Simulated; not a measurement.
# La4Fe2O12W2, PBE +U: a self-consistent calculation at fixed positions

Program: an electronic-structure code (development build), plane waves with its own PAW datasets. The cell is a known structure type with other elements put in, at an estimated volume. It was generated, and needn't be a real material.

## Input

Lengths are in Å, energies in eV and positions fractional. Keys for the starting density, mixing and convergence are left out.

```yaml
crystal:
  lattice:
    - [2.72191498, 8.16574495, -4.21924406]
    - [5.44382997, 0.0, 0.0]
    - [-2.72191498, 2.72191498, 4.21924406]
  atoms:
    - { symbol: La, position: [0.125, 0.25, 0.625] }
    - { symbol: La, position: [0.625, 0.25, 0.125] }
    - { symbol: La, position: [0.375, 0.75, 0.875] }
    - { symbol: La, position: [0.875, 0.75, 0.375] }
    - { symbol: Fe, position: [0.0, 0.0, 0.0], spin: 4.0 }
    - { symbol: Fe, position: [0.5, 0.0, 0.5], spin: 4.0 }
    - { symbol: O, position: [0.362, 0.276, 0.914] }
    - { symbol: O, position: [0.862, 0.276, 0.414] }
    - { symbol: O, position: [0.138, 0.724, 0.586] }
    - { symbol: O, position: [0.638, 0.724, 0.086] }
    - { symbol: W, position: [0.25, 0.5, 0.25], spin: -1.0 }
    - { symbol: W, position: [0.75, 0.5, 0.75], spin: -1.0 }
    - { symbol: O, position: [0.1065, 0.289, 0.1065] }
    - { symbol: O, position: [0.6065, 0.289, 0.6065] }
    - { symbol: O, position: [0.1445, 0.787, 0.1445] }
    - { symbol: O, position: [0.6445, 0.787, 0.6445] }
    - { symbol: O, position: [0.3935, 0.711, 0.3935] }
    - { symbol: O, position: [0.8935, 0.711, 0.8935] }
    - { symbol: O, position: [0.3555, 0.213, 0.3555] }
    - { symbol: O, position: [0.8555, 0.213, 0.8555] }
kpoints:
  mp_grid: { grid: [2, 4, 4], shift: [0.0, 0.0, 0.0] }
magnetization:
  spin_polarized: true
scf:
  occupations: { method: fermi_dirac }
hamiltonian:
  pseudopotentials: { kind: paw }
  xc: pbe
  hubbard:
    projectors: atomic
    sites:
      - { species: Fe, l: d, u_eff: 5.59 }
      - { species: W, l: d, u_eff: 3.29 }
basis:
  ecutwfc: 420
```

## Result

- Free energy: -61544.8840 eV per cell, -3077.2442 eV per atom (its zero depends on the PAW datasets)
- Energy extrapolated to zero smearing: -61544.7657 eV per cell
- Valence electrons: 176
- k-points at the start of the run: 20
- Spin: collinear
- Total spin moment of the cell: about 4.4 μB

Electrons near each atom are the smooth valence density's integral over a sphere (radii in Å: La 1.40, Fe 1.40, O 0.95, W 1.40). The spheres may overlap, only waves up to 11 Å⁻¹ are summed, and the values aren't ionic charges. The spin moments are the program's own, from other spheres that don't overlap.

| Atom | Electrons | Spin moment, μB |
|---|---|---|
| La 1 | 8.15 | -0.14 |
| La 2 | 8.15 | -0.14 |
| La 3 | 8.15 | -0.14 |
| La 4 | 8.15 | -0.14 |
| Fe 5 | 16.02 | 3.25 |
| Fe 6 | 16.02 | 3.25 |
| O 7 | 5.77 | 0.02 |
| O 8 | 5.77 | 0.02 |
| O 9 | 5.77 | 0.02 |
| O 10 | 5.77 | 0.02 |
| W 11 | 13.82 | -0.49 |
| W 12 | 13.82 | -0.49 |
| O 13 | 5.79 | 0.03 |
| O 14 | 5.79 | 0.03 |
| O 15 | 5.78 | 0.03 |
| O 16 | 5.78 | 0.03 |
| O 17 | 5.79 | 0.03 |
| O 18 | 5.79 | 0.03 |
| O 19 | 5.78 | 0.03 |
| O 20 | 5.78 | 0.03 |

Long-wave Fourier components of the smooth valence density, as its integral over the cell times exp(-iG·r), in electrons:

| h k l | d, Å | Re | Im |
|---|---|---|---|
| 0 1 0 | 4.574 | 2.84 | 0.00 |
| 2 0 0 | 4.574 | 2.85 | 0.00 |
| 1 1 -1 | 4.574 | 2.84 | 0.00 |
| 1 0 1 | 4.574 | 2.84 | 0.00 |
| 1 0 -1 | 4.219 | 42.9 | 0.00 |
| 1 -1 1 | 3.849 | 39.0 | 0.00 |
| 2 1 0 | 3.849 | 39.0 | 0.00 |
| 2 -1 0 | 2.844 | 31.8 | 0.00 |
| 1 1 1 | 2.844 | 31.9 | 0.00 |
| 3 1 -1 | 2.844 | 31.9 | 0.00 |
| 0 1 -2 | 2.844 | 31.8 | 0.00 |
| 1 2 -1 | 2.722 | 34.9 | 0.00 |
| 3 0 1 | 2.722 | 34.8 | 0.00 |
| 1 -1 -1 | 2.499 | 15.8 | 0.00 |

This state isn't known to be the ground state.
